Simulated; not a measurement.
# S2Gd2, r2SCAN: a self-consistent calculation at fixed positions

Program: an electronic-structure code (development build), plane waves with its own PAW datasets. The cell is a known structure type with other elements put in, at an estimated volume. It was generated, and needn't be a real material.

## Input

Lengths are in Å, energies in eV and positions fractional. Keys for the starting density, mixing and convergence are left out.

```yaml
crystal:
  lattice:
    - [0.0, 2.8913, 2.8913]
    - [2.8913, 0.0, 2.8913]
    - [5.7826, 5.7826, 0.0]
  atoms:
    - { symbol: S, position: [0.5, 0.5, 0.25] }
    - { symbol: S, position: [0.5, 0.5, 0.75] }
    - { symbol: Gd, position: [0.0, 0.0, 0.0], spin: 7.0 }
    - { symbol: Gd, position: [0.0, 0.0, 0.5], spin: -7.0 }
kpoints:
  mp_grid: { grid: [5, 5, 3], shift: [0.5, 0.5, 0.0] }
magnetization:
  spin_polarized: true
  magnetic_field: -10.13
scf:
  occupations: { method: gaussian, width: 0.0453 }
hamiltonian:
  pseudopotentials: { kind: paw }
  xc: r2scan
basis:
  ecutwfc: 500
```

## Result

- Free energy: -20512.9413 eV per cell, -5128.2353 eV per atom (its zero depends on the PAW datasets)
- Energy extrapolated to zero smearing: -20512.9395 eV per cell
- Valence electrons: 48
- k-points at the start of the run: 24
- Spin: collinear
- Total spin moment of the cell: about 0.0 μB

Electrons near each atom are the smooth valence density's integral over a sphere (radii in Å: S 1.32, Gd 1.40). The spheres may overlap, only waves up to 11 Å⁻¹ are summed, and the values aren't ionic charges. The spin moments are the program's own, from other spheres that don't overlap.

| Atom | Electrons | Spin moment, μB |
|---|---|---|
| S 1 | 5.44 | 0.00 |
| S 2 | 5.44 | 0.00 |
| Gd 3 | 15.67 | 7.06 |
| Gd 4 | 15.67 | -7.06 |

Long-wave Fourier components of the smooth valence density, as its integral over the cell times exp(-iG·r), in electrons:

| h k l | d, Å | Re | Im |
|---|---|---|---|
| 0 0 2 | 3.339 | 16.3 | 0.00 |
| 0 1 0 | 3.339 | 16.3 | 0.00 |
| 1 0 0 | 3.339 | 16.3 | 0.00 |
| 1 1 2 | 3.339 | 16.3 | 0.00 |
| 0 1 2 | 2.891 | 25.0 | 0.00 |
| 1 0 2 | 2.891 | 25.0 | 0.00 |
| 1 1 0 | 2.891 | 25.1 | 0.00 |
| 0 1 -2 | 2.045 | 15.2 | 0.00 |
| 1 0 -2 | 2.045 | 15.2 | 0.00 |
| 1 1 4 | 2.045 | 15.2 | 0.00 |
| 1 -1 0 | 2.045 | 15.2 | 0.00 |
| 1 2 2 | 2.045 | 15.2 | 0.00 |
| 2 1 2 | 2.045 | 15.2 | 0.00 |
| 0 1 4 | 1.744 | 9.71 | 0.00 |

This state isn't known to be the ground state.
